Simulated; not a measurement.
# CsBr3, r2SCAN: a self-consistent calculation at fixed positions

Program: an electronic-structure code (development build), plane waves with its own PAW datasets. The cell is a crystal's, with a point defect. It was generated, and needn't be a real material.

## Input

Lengths are in Å, energies in eV and positions fractional. Keys for the starting density, mixing and convergence are left out.

```yaml
crystal:
  lattice:
    - [5.690411, -0.005727, -0.022523]
    - [-0.005727, 5.715186, 0.045292]
    - [-0.022523, 0.045292, 5.716722]
  atoms:
    - { symbol: Cs, position: [0.04731, 0.057549, 0.976228] }
    - { symbol: Br, position: [0.008869, 0.460765, 0.51364] }
    - { symbol: Br, position: [0.582942, 0.928604, 0.481925] }
    - { symbol: Br, position: [0.48675, 0.500337, 0.961268] }
kpoints:
  mp_grid: { grid: [3, 3, 3], shift: [0.0, 0.5, 0.0] }
magnetization:
  spin_polarized: false
scf:
  occupations: { method: cold, width: 0.0796 }
  lower_state_search: "off"
hamiltonian:
  pseudopotentials: { kind: paw }
  xc: r2scan
basis:
  ecutwfc: 500
```

## Result

- Free energy: -14066.5556 eV per cell, -3516.6389 eV per atom (its zero depends on the PAW datasets)
- Energy extrapolated to zero smearing: -14066.5553 eV per cell
- Valence electrons: 30
- k-points at the start of the run: 14
- Spin: not polarised

Electrons near each atom are the smooth valence density's integral over a sphere (radii in Å: Cs 1.40, Br 1.40). The spheres may overlap, only waves up to 11 Å⁻¹ are summed, and the values aren't ionic charges.

| Atom | Electrons |
|---|---|
| Cs 1 | 6.67 |
| Br 2 | 5.84 |
| Br 3 | 5.82 |
| Br 4 | 5.84 |

Long-wave Fourier components of the smooth valence density, as its integral over the cell times exp(-iG·r), in electrons:

| h k l | d, Å | Re | Im |
|---|---|---|---|
| 0 0 1 | 5.716 | 0.63 | 2.12 |
| 0 1 0 | 5.715 | -0.01 | -1.18 |
| 1 0 0 | 5.690 | 1.25 | 0.13 |
| 0 1 1 | 4.074 | 1.05 | -3.63 |
| 1 0 -1 | 4.049 | -0.82 | -4.03 |
| 1 -1 0 | 4.036 | 2.41 | 5.51 |
| 1 1 0 | 4.028 | -0.50 | -3.00 |
| 1 0 1 | 4.017 | 0.21 | -3.14 |
| 0 1 -1 | 4.010 | -0.12 | -1.25 |
| 1 -1 -1 | 3.323 | 11.7 | -4.49 |
| 1 1 1 | 3.301 | 12.8 | -0.21 |
| 1 1 -1 | 3.284 | 12.0 | -2.80 |
| 1 -1 1 | 3.271 | 11.7 | -1.93 |
| 0 0 2 | 2.858 | 9.76 | 2.15 |

This state isn't known to be the ground state.
